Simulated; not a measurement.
# Cs4Sn2As4, revPBE: a self-consistent calculation at fixed positions

Program: an electronic-structure code (development build), plane waves with its own PAW datasets. The cell is strained, with displaced atoms. It was generated, and needn't be a real material.

## Input

Lengths are in Å, energies in eV and positions fractional. Keys for the starting density, mixing and convergence are left out.

```yaml
crystal:
  lattice:
    - [-0.001173, -0.100553, 7.005093]
    - [7.560153, -4.012831, 3.557227]
    - [7.406076, 3.718572, -3.559699]
  atoms:
    - { symbol: Cs, position: [0.383568, 0.968553, 0.72848] }
    - { symbol: Cs, position: [0.662005, 0.985048, 0.300587] }
    - { symbol: Cs, position: [0.128385, 0.723185, 0.996465] }
    - { symbol: Cs, position: [0.83457, 0.314523, 0.973933] }
    - { symbol: Sn, position: [0.273018, 0.49289, 0.519002] }
    - { symbol: Sn, position: [0.74065, 0.508952, 0.501389] }
    - { symbol: As, position: [0.328132, 0.77156, 0.407447] }
    - { symbol: As, position: [0.733347, 0.193404, 0.594148] }
    - { symbol: As, position: [0.171848, 0.413374, 0.791607] }
    - { symbol: As, position: [0.819498, 0.558031, 0.202341] }
kpoints:
  mp_grid: { grid: [4, 3, 3], shift: [0.5, 0.0, 0.0] }
magnetization:
  spin_polarized: false
scf:
  occupations: { method: gaussian, width: 0.0241 }
  lower_state_search: "off"
hamiltonian:
  pseudopotentials: { kind: paw }
  xc: revpbe
basis:
  ecutwfc: 420
```

## Result

- Free energy: -54215.6387 eV per cell, -5421.5639 eV per atom (its zero depends on the PAW datasets)
- Energy extrapolated to zero smearing: -54215.6387 eV per cell
- Valence electrons: 124
- k-points at the start of the run: 18
- Spin: not polarised

Electrons near each atom are the smooth valence density's integral over a sphere (radii in Å: Cs 1.40, Sn 1.40, As 1.40). The spheres may overlap, only waves up to 11 Å⁻¹ are summed, and the values aren't ionic charges.

| Atom | Electrons |
|---|---|
| Cs 1 | 6.71 |
| Cs 2 | 6.70 |
| Cs 3 | 6.71 |
| Cs 4 | 6.71 |
| Sn 5 | 12.13 |
| Sn 6 | 12.28 |
| As 7 | 14.10 |
| As 8 | 13.91 |
| As 9 | 14.01 |
| As 10 | 13.89 |

Long-wave Fourier components of the smooth valence density, as its integral over the cell times exp(-iG·r), in electrons:

| h k l | d, Å | Re | Im |
|---|---|---|---|
| 0 1 1 | 7.479 | 32.2 | -0.22 |
| 0 1 0 | 6.905 | -32.9 | 1.11 |
| 0 0 1 | 6.685 | -29.1 | 3.37 |
| 1 0 -1 | 6.345 | 2.53 | -3.48 |
| 1 1 0 | 6.339 | 2.89 | -4.58 |
| 1 1 -1 | 5.234 | -2.86 | 0.44 |
| 1 0 0 | 5.084 | 1.49 | 3.77 |
| 1 2 0 | 4.342 | 25.9 | 5.64 |
| 1 -1 -1 | 4.260 | 25.6 | -7.88 |
| 0 2 1 | 4.251 | -22.4 | 4.56 |
| 1 0 -2 | 4.235 | -28.4 | 4.43 |
| 1 1 1 | 4.152 | -30.2 | -0.45 |
| 0 1 2 | 4.098 | -24.8 | 4.10 |
| 1 -1 -2 | 4.064 | 6.40 | -0.24 |

This state isn't known to be the ground state.
